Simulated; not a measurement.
# S8P2Au6, r2SCAN: a self-consistent calculation at fixed positions

Program: an electronic-structure code (development build), plane waves with its own PAW datasets. The cell is a known structure type with other elements put in, at an estimated volume. It was generated, and needn't be a real material.

## Input

Lengths are in Å, energies in eV and positions fractional. Keys for the starting density, mixing and convergence are left out.

```yaml
crystal:
  lattice:
    - [7.283892, 0.0, 0.0]
    - [0.0, 6.309106, 0.0]
    - [0.0, 0.0, 6.042911]
  atoms:
    - { symbol: S, position: [0.5, 0.35974, 0.13075] }
    - { symbol: S, position: [0.0, 0.64026, 0.63075] }
    - { symbol: S, position: [0.2565, 0.13423, 0.63259] }
    - { symbol: S, position: [0.2435, 0.86577, 0.13259] }
    - { symbol: S, position: [0.7435, 0.13423, 0.63259] }
    - { symbol: S, position: [0.7565, 0.86577, 0.13259] }
    - { symbol: P, position: [0.5, 0.67035, 0.9906] }
    - { symbol: P, position: [0.0, 0.32965, 0.4906] }
    - { symbol: Au, position: [0.5, 0.35189, 0.49937] }
    - { symbol: Au, position: [0.0, 0.64811, 0.99937] }
    - { symbol: S, position: [0.5, 0.68123, 0.65521] }
    - { symbol: S, position: [0.0, 0.31877, 0.15521] }
    - { symbol: Au, position: [0.2536, 0.17207, 0.9864] }
    - { symbol: Au, position: [0.2464, 0.82793, 0.4864] }
    - { symbol: Au, position: [0.7464, 0.17207, 0.9864] }
    - { symbol: Au, position: [0.7536, 0.82793, 0.4864] }
kpoints:
  mp_grid: { grid: [3, 3, 3], shift: [0.5, 0.0, 0.0] }
magnetization:
  spin_polarized: false
scf:
  occupations: { method: fermi_dirac }
  lower_state_search: "off"
hamiltonian:
  pseudopotentials: { kind: paw }
  xc: r2scan
basis:
  ecutwfc: 500
```

## Result

- Free energy: -87736.7709 eV per cell, -5483.5482 eV per atom (its zero depends on the PAW datasets)
- Energy extrapolated to zero smearing: -87736.7246 eV per cell
- Valence electrons: 172
- k-points at the start of the run: 8
- Spin: not polarised

Electrons near each atom are the smooth valence density's integral over a sphere (radii in Å: S 1.32, P 1.39, Au 1.40). The spheres may overlap, only waves up to 11 Å⁻¹ are summed, and the values aren't ionic charges.

| Atom | Electrons |
|---|---|
| S 1 | 5.89 |
| S 2 | 5.89 |
| S 3 | 6.01 |
| S 4 | 6.01 |
| S 5 | 6.01 |
| S 6 | 6.01 |
| P 7 | 4.91 |
| P 8 | 4.91 |
| Au 9 | 18.28 |
| Au 10 | 18.28 |
| S 11 | 5.97 |
| S 12 | 5.97 |
| Au 13 | 18.58 |
| Au 14 | 18.58 |
| Au 15 | 18.58 |
| Au 16 | 18.58 |

Long-wave Fourier components of the smooth valence density, as its integral over the cell times exp(-iG·r), in electrons:

| h k l | d, Å | Re | Im |
|---|---|---|---|
| 0 1 0 | 6.309 | 10.5 | 0.00 |
| 1 1 0 | 4.769 | 0.00 | 19.8 |
| 1 -1 0 | 4.769 | 0.00 | -19.8 |
| 1 0 1 | 4.651 | 22.4 | -1.65 |
| 1 0 -1 | 4.651 | 22.4 | 1.65 |
| 0 1 1 | 4.364 | 2.44 | -23.4 |
| 0 1 -1 | 4.364 | -2.44 | -23.4 |
| 1 1 1 | 3.744 | -13.0 | -1.03 |
| 1 1 -1 | 3.744 | -13.0 | 1.03 |
| 1 -1 1 | 3.744 | -13.0 | -1.03 |
| 1 -1 -1 | 3.744 | -13.0 | 1.03 |
| 2 0 0 | 3.642 | -22.3 | 0.00 |
| 0 2 0 | 3.155 | -42.0 | 0.00 |
| 2 1 0 | 3.154 | -52.5 | 0.00 |

This state isn't known to be the ground state.
